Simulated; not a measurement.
# Ga4S4, revPBE: a self-consistent calculation at fixed positions

Program: an electronic-structure code (development build), plane waves with its own PAW datasets. The cell is strained, with displaced atoms. It was generated, and needn't be a real material.

## Input

Lengths are in Å, energies in eV and positions fractional. Keys for the starting density, mixing and convergence are left out.

```yaml
crystal:
  lattice:
    - [1.835011, 3.170876, -0.011377]
    - [-1.813763, 3.158609, -0.023144]
    - [0.050876, -0.086172, 15.629249]
  atoms:
    - { symbol: Ga, position: [0.278299, 0.372049, 0.179948] }
    - { symbol: Ga, position: [0.666185, 0.653635, 0.667689] }
    - { symbol: Ga, position: [0.27629, 0.3696, 0.333972] }
    - { symbol: Ga, position: [0.66206, 0.702169, 0.824593] }
    - { symbol: S, position: [0.34555, 0.314695, 0.599948] }
    - { symbol: S, position: [0.6991, 0.658296, 0.084443] }
    - { symbol: S, position: [0.385496, 0.296063, 0.903809] }
    - { symbol: S, position: [0.648336, 0.662332, 0.408307] }
kpoints:
  mp_grid: { grid: [6, 6, 2], shift: [0.5, 0.5, 0.5] }
magnetization:
  spin_polarized: false
scf:
  occupations: { method: fermi_dirac }
  lower_state_search: "off"
hamiltonian:
  pseudopotentials: { kind: paw }
  xc: revpbe
basis:
  ecutwfc: 420
```

## Result

- Free energy: -18770.2810 eV per cell, -2346.2851 eV per atom (its zero depends on the PAW datasets)
- Energy extrapolated to zero smearing: -18770.2808 eV per cell
- Valence electrons: 76
- k-points at the start of the run: 36
- Spin: not polarised

Electrons near each atom are the smooth valence density's integral over a sphere (radii in Å: Ga 1.40, S 1.32). The spheres may overlap, only waves up to 11 Å⁻¹ are summed, and the values aren't ionic charges.

| Atom | Electrons |
|---|---|
| Ga 1 | 11.89 |
| Ga 2 | 12.16 |
| Ga 3 | 12.11 |
| Ga 4 | 12.06 |
| S 5 | 5.38 |
| S 6 | 5.15 |
| S 7 | 5.30 |
| S 8 | 5.33 |

Long-wave Fourier components of the smooth valence density, as its integral over the cell times exp(-iG·r), in electrons:

| h k l | d, Å | Re | Im |
|---|---|---|---|
| 0 0 1 | 15.628 | -1.28 | 0.52 |
| 0 0 2 | 7.814 | -18.7 | 0.66 |
| 0 0 3 | 5.209 | 1.38 | 0.21 |
| 0 0 4 | 3.907 | -25.2 | 0.32 |
| 1 0 0 | 3.170 | -19.3 | -1.56 |
| 1 1 0 | 3.164 | -26.9 | -0.35 |
| 0 1 0 | 3.152 | -25.9 | 2.40 |
| 0 0 5 | 3.126 | 4.82 | -2.41 |
| 1 1 -1 | 3.108 | -21.8 | 0.17 |
| 1 0 1 | 3.107 | -24.6 | -5.27 |
| 1 0 -1 | 3.107 | 25.4 | 7.43 |
| 0 1 -1 | 3.096 | 22.7 | -4.01 |
| 1 1 1 | 3.095 | 20.6 | 1.77 |
| 0 1 1 | 3.083 | -18.7 | 5.31 |

This state isn't known to be the ground state.
